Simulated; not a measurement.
# Pd2Be2, PBE: a self-consistent calculation at fixed positions

Program: an electronic-structure code (development build), plane waves with its own PAW datasets. The cell is a known structure type with other elements put in, at an estimated volume. It was generated, and needn't be a real material.

## Input

Lengths are in Å, energies in eV and positions fractional. Keys for the starting density, mixing and convergence are left out.

```yaml
crystal:
  lattice:
    - [3.41260564, 0.0, 0.0]
    - [-1.70630282, 2.95540364, 0.0]
    - [0.0, 0.0, 4.34187905]
  atoms:
    - { symbol: Pd, position: [0.0, 0.0, 0.0] }
    - { symbol: Pd, position: [0.0, 0.0, 0.5] }
    - { symbol: Be, position: [0.33333, 0.66667, 0.25] }
    - { symbol: Be, position: [0.66666, 0.33333, 0.75] }
kpoints:
  mp_grid: { grid: [6, 6, 4], shift: [0.0, 0.0, 0.5] }
magnetization:
  spin_polarized: true
  magnetic_field: 39.48
scf:
  occupations: { method: fermi_dirac, width: 0.0405 }
hamiltonian:
  pseudopotentials: { kind: paw }
  xc: pbe
basis:
  ecutwfc: 420
```

## Result

- Free energy: -14128.0121 eV per cell, -3532.0030 eV per atom (its zero depends on the PAW datasets)
- Energy extrapolated to zero smearing: -14128.0077 eV per cell
- Valence electrons: 40
- k-points at the start of the run: 14
- Spin: collinear, with every site's spin moment under 0.01 μB

Electrons near each atom are the smooth valence density's integral over a sphere (radii in Å: Pd 1.40, Be 1.31). The spheres may overlap, only waves up to 11 Å⁻¹ are summed, and the values aren't ionic charges.

| Atom | Electrons |
|---|---|
| Pd 1 | 18.39 |
| Pd 2 | 18.39 |
| Be 3 | 2.60 |
| Be 4 | 2.60 |

Long-wave Fourier components of the smooth valence density, as its integral over the cell times exp(-iG·r), in electrons:

| h k l | d, Å | Re | Im |
|---|---|---|---|
| 1 0 0 | 2.955 | 22.4 | 0.00 |
| 0 1 0 | 2.955 | 22.4 | 0.00 |
| 1 -1 0 | 2.955 | 22.4 | 0.00 |
| 1 0 1 | 2.443 | -0.42 | 0.00 |
| 1 0 -1 | 2.443 | 0.42 | 0.00 |
| 0 1 1 | 2.443 | 0.42 | 0.00 |
| 0 1 -1 | 2.443 | -0.42 | 0.00 |
| 1 -1 1 | 2.443 | 0.42 | 0.00 |
| 1 -1 -1 | 2.443 | -0.42 | 0.00 |
| 0 0 2 | 2.171 | 16.3 | 0.00 |
| 1 0 2 | 1.750 | 11.7 | 0.00 |
| 1 0 -2 | 1.750 | 11.7 | 0.00 |
| 0 1 2 | 1.750 | 11.7 | 0.00 |
| 0 1 -2 | 1.750 | 11.7 | 0.00 |

This state isn't known to be the ground state.
